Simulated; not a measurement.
# Eu4Zn4P6, PBE: a self-consistent calculation at fixed positions

Program: an electronic-structure code (development build), plane waves with its own PAW datasets. The cell is disordered. It was generated, and needn't be a real material.

## Input

Lengths are in Å, energies in eV and positions fractional. Keys for the starting density, mixing and convergence are left out.

```yaml
crystal:
  lattice:
    - [6.813936, 0.465575, 0.942061]
    - [0.686003, 6.69127, -0.042221]
    - [-1.341626, 0.223637, 6.591118]
  atoms:
    - { symbol: Eu, position: [0.11123, 0.243701, 0.819813] }
    - { symbol: Eu, position: [0.693539, 0.778848, 0.307894] }
    - { symbol: Eu, position: [0.422119, 0.396533, 0.193443] }
    - { symbol: Eu, position: [0.48032, 0.765982, 0.821796] }
    - { symbol: Zn, position: [0.082969, 0.672878, 0.66275] }
    - { symbol: Zn, position: [0.686573, 0.334247, 0.863495] }
    - { symbol: Zn, position: [0.938315, 0.118286, 0.270456] }
    - { symbol: Zn, position: [0.131408, 0.758018, 0.300386] }
    - { symbol: P, position: [0.885849, 0.821824, 0.934623] }
    - { symbol: P, position: [0.630613, 0.086966, 0.611756] }
    - { symbol: P, position: [0.055111, 0.422983, 0.39981] }
    - { symbol: P, position: [0.411314, 0.401153, 0.617993] }
    - { symbol: P, position: [0.311654, 0.997926, 0.149862] }
    - { symbol: P, position: [0.276393, 0.014158, 0.490488] }
kpoints:
  mp_grid: { grid: [3, 3, 3], shift: [0.0, 0.0, 0.5] }
magnetization:
  spin_polarized: false
scf:
  occupations: { method: fermi_dirac }
  lower_state_search: "off"
hamiltonian:
  pseudopotentials: { kind: paw }
  xc: pbe
basis:
  ecutwfc: 420
```

## Result

- Free energy: -52853.1494 eV per cell, -3775.2250 eV per atom (its zero depends on the PAW datasets)
- Energy extrapolated to zero smearing: -52851.5087 eV per cell
- Valence electrons: 146
- k-points at the start of the run: 14
- Spin: not polarised

Electrons near each atom are the smooth valence density's integral over a sphere (radii in Å: Eu 1.40, Zn 1.40, P 1.39). The spheres may overlap, only waves up to 11 Å⁻¹ are summed, and the values aren't ionic charges.

| Atom | Electrons |
|---|---|
| Eu 1 | 14.78 |
| Eu 2 | 14.79 |
| Eu 3 | 14.82 |
| Eu 4 | 14.84 |
| Zn 5 | 11.31 |
| Zn 6 | 11.33 |
| Zn 7 | 11.18 |
| Zn 8 | 11.48 |
| P 9 | 4.24 |
| P 10 | 4.44 |
| P 11 | 4.49 |
| P 12 | 4.57 |
| P 13 | 4.64 |
| P 14 | 4.55 |

Long-wave Fourier components of the smooth valence density, as its integral over the cell times exp(-iG·r), in electrons:

| h k l | d, Å | Re | Im |
|---|---|---|---|
| 1 0 0 | 6.784 | -0.11 | -9.35 |
| 0 0 1 | 6.716 | 1.91 | -3.51 |
| 0 1 0 | 6.631 | -2.51 | 6.29 |
| 1 1 0 | 5.198 | 6.77 | 0.86 |
| 1 0 -1 | 4.931 | -15.1 | 6.14 |
| 0 1 1 | 4.759 | 3.41 | -20.0 |
| 0 1 -1 | 4.679 | -10.1 | -5.42 |
| 1 0 1 | 4.630 | -6.92 | 1.59 |
| 1 -1 0 | 4.388 | 11.1 | 10.3 |
| 1 1 -1 | 4.182 | -8.90 | -6.58 |
| 1 1 1 | 4.043 | 22.5 | -18.1 |
| 1 -1 -1 | 3.764 | 10.7 | 23.3 |
| 1 -1 1 | 3.589 | 5.03 | -17.9 |
| 2 0 0 | 3.392 | 13.0 | -19.8 |

This state isn't known to be the ground state.
